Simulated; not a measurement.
# N2InAgCl6, PBE: a self-consistent calculation at fixed positions

Program: an electronic-structure code (development build), plane waves with its own PAW datasets. The cell is a known structure type with other elements put in, then strained and with its atoms displaced. It was generated, and needn't be a real material.

## Input

Lengths are in Å, energies in eV and positions fractional. Keys for the starting density, mixing and convergence are left out.

```yaml
crystal:
  lattice:
    - [0.071089, 4.566085, 4.759298]
    - [4.696359, 0.064811, 4.765577]
    - [4.89228, 4.768284, -0.131111]
  atoms:
    - { symbol: "N", position: [0.239533, 0.250779, 0.254919] }
    - { symbol: "N", position: [0.738815, 0.753208, 0.735048] }
    - { symbol: In, position: [0.988941, 0.018297, 0.994058] }
    - { symbol: Ag, position: [0.507255, 0.490278, 0.489633] }
    - { symbol: Cl, position: [0.769962, 0.245404, 0.247829] }
    - { symbol: Cl, position: [0.224524, 0.769193, 0.24974] }
    - { symbol: Cl, position: [0.239882, 0.781387, 0.734039] }
    - { symbol: Cl, position: [0.788944, 0.229332, 0.73924] }
    - { symbol: Cl, position: [0.241818, 0.23346, 0.759971] }
    - { symbol: Cl, position: [0.768598, 0.750025, 0.246051] }
kpoints:
  mp_grid: { grid: [4, 4, 3], shift: [0.5, 0.0, 0.5] }
magnetization:
  spin_polarized: false
scf:
  occupations: { method: fermi_dirac }
  lower_state_search: "off"
hamiltonian:
  pseudopotentials: { kind: paw }
  xc: pbe
basis:
  ecutwfc: 420
```

## Result

- Free energy: -20419.8606 eV per cell, -2041.9861 eV per atom (its zero depends on the PAW datasets)
- Energy extrapolated to zero smearing: -20419.5458 eV per cell
- Valence electrons: 84
- k-points at the start of the run: 24
- Spin: not polarised

Electrons near each atom are the smooth valence density's integral over a sphere (radii in Å: N 1.02, In 1.40, Ag 1.40, Cl 1.28). The spheres may overlap, only waves up to 11 Å⁻¹ are summed, and the values aren't ionic charges.

| Atom | Electrons |
|---|---|
| N 1 | 3.98 |
| N 2 | 3.98 |
| In 3 | 12.20 |
| Ag 4 | 18.13 |
| Cl 5 | 6.32 |
| Cl 6 | 6.29 |
| Cl 7 | 6.21 |
| Cl 8 | 6.39 |
| Cl 9 | 6.28 |
| Cl 10 | 6.22 |

Long-wave Fourier components of the smooth valence density, as its integral over the cell times exp(-iG·r), in electrons:

| h k l | d, Å | Re | Im |
|---|---|---|---|
| 0 0 1 | 5.676 | -6.76 | -0.74 |
| 1 1 1 | 5.474 | -4.04 | -1.36 |
| 0 1 0 | 5.370 | -2.56 | -2.25 |
| 1 0 0 | 5.357 | -1.61 | 1.29 |
| 1 1 0 | 4.825 | 28.1 | -2.50 |
| 0 1 1 | 4.752 | 27.7 | 2.10 |
| 1 0 1 | 4.628 | 27.7 | 0.36 |
| 1 0 -1 | 3.429 | 20.3 | -0.79 |
| 1 1 2 | 3.413 | 20.2 | 2.65 |
| 0 1 -1 | 3.388 | 20.2 | -3.06 |
| 1 2 1 | 3.345 | 20.3 | 2.13 |
| 2 1 1 | 3.294 | 20.4 | 1.91 |
| 1 -1 0 | 3.226 | 20.3 | -0.10 |
| 1 1 -1 | 2.954 | -6.99 | 0.09 |

This state isn't known to be the ground state.
